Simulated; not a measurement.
# Lu4Si4Mn4, a composed functional: a self-consistent calculation at fixed positions

Program: an electronic-structure code (development build), plane waves with its own PAW datasets. The cell is strained, with displaced atoms. It was generated, and needn't be a real material.

## Input

Lengths are in Å, energies in eV and positions fractional. Keys for the starting density, mixing and convergence are left out.

```yaml
crystal:
  lattice:
    - [6.893722, -0.14584, -0.05039]
    - [-0.084724, 4.054964, 0.014298]
    - [-0.057919, 0.02829, 7.799414]
  atoms:
    - { symbol: Lu, position: [0.020186, 0.251771, 0.671745] }
    - { symbol: Lu, position: [0.493531, 0.749295, 0.180713] }
    - { symbol: Lu, position: [0.51946, 0.247106, 0.819358] }
    - { symbol: Lu, position: [0.97452, 0.782773, 0.310114] }
    - { symbol: Si, position: [0.280981, 0.244081, 0.37166] }
    - { symbol: Si, position: [0.227377, 0.775212, 0.868618] }
    - { symbol: Si, position: [0.775007, 0.252206, 0.130199] }
    - { symbol: Si, position: [0.720471, 0.75131, 0.613139] }
    - { symbol: Mn, position: [0.143788, 0.265092, 0.038418] }
    - { symbol: Mn, position: [0.359907, 0.740585, 0.556646] }
    - { symbol: Mn, position: [0.624528, 0.251657, 0.435885] }
    - { symbol: Mn, position: [0.877132, 0.761779, 0.942794] }
kpoints:
  mp_grid: { grid: [3, 5, 3], shift: [0.0, 0.0, 0.0] }
magnetization:
  spin_polarized: false
scf:
  occupations: { method: fermi_dirac }
  lower_state_search: "off"
hamiltonian:
  pseudopotentials: { kind: paw }
  xc: { exchange: rpw86, correlation: pbe }
basis:
  ecutwfc: 420
```

## Result

- Free energy: -77497.5448 eV per cell, -6458.1287 eV per atom (its zero depends on the PAW datasets)
- Energy extrapolated to zero smearing: -77497.2360 eV per cell
- Valence electrons: 176
- k-points at the start of the run: 23
- Spin: not polarised

Electrons near each atom are the smooth valence density's integral over a sphere (radii in Å: Lu 1.40, Si 1.40, Mn 1.40). The spheres may overlap, only waves up to 11 Å⁻¹ are summed, and the values aren't ionic charges.

| Atom | Electrons |
|---|---|
| Lu 1 | 22.91 |
| Lu 2 | 22.94 |
| Lu 3 | 22.91 |
| Lu 4 | 22.94 |
| Si 5 | 3.51 |
| Si 6 | 3.57 |
| Si 7 | 3.51 |
| Si 8 | 3.47 |
| Mn 9 | 14.46 |
| Mn 10 | 14.49 |
| Mn 11 | 14.55 |
| Mn 12 | 14.43 |

Long-wave Fourier components of the smooth valence density, as the integral over the cell of the density times exp(-iG·r), in electrons:

| h k l | d, Å | Re | Im |
|---|---|---|---|
| 0 0 1 | 7.799 | 0.47 | -0.37 |
| 1 0 0 | 6.889 | -0.70 | 0.48 |
| 1 0 -1 | 5.200 | -5.87 | -1.22 |
| 1 0 1 | 5.126 | 2.51 | 1.46 |
| 0 1 0 | 4.052 | 3.44 | -0.44 |
| 0 0 2 | 3.899 | -13.4 | 0.30 |
| 0 1 1 | 3.606 | 47.3 | -1.46 |
| 0 1 -1 | 3.586 | -48.5 | 4.22 |
| 1 -1 0 | 3.559 | 6.12 | 0.85 |
| 2 0 0 | 3.444 | 61.5 | -1.62 |
| 1 1 0 | 3.430 | 1.49 | 3.56 |
| 1 0 -2 | 3.415 | 22.3 | -2.80 |
| 1 0 2 | 3.373 | -19.3 | -6.17 |
| 1 -1 -1 | 3.254 | 21.7 | 3.19 |

This state isn't known to be the ground state. Spin polarisation was switched off, and a magnetic state may lie much lower.
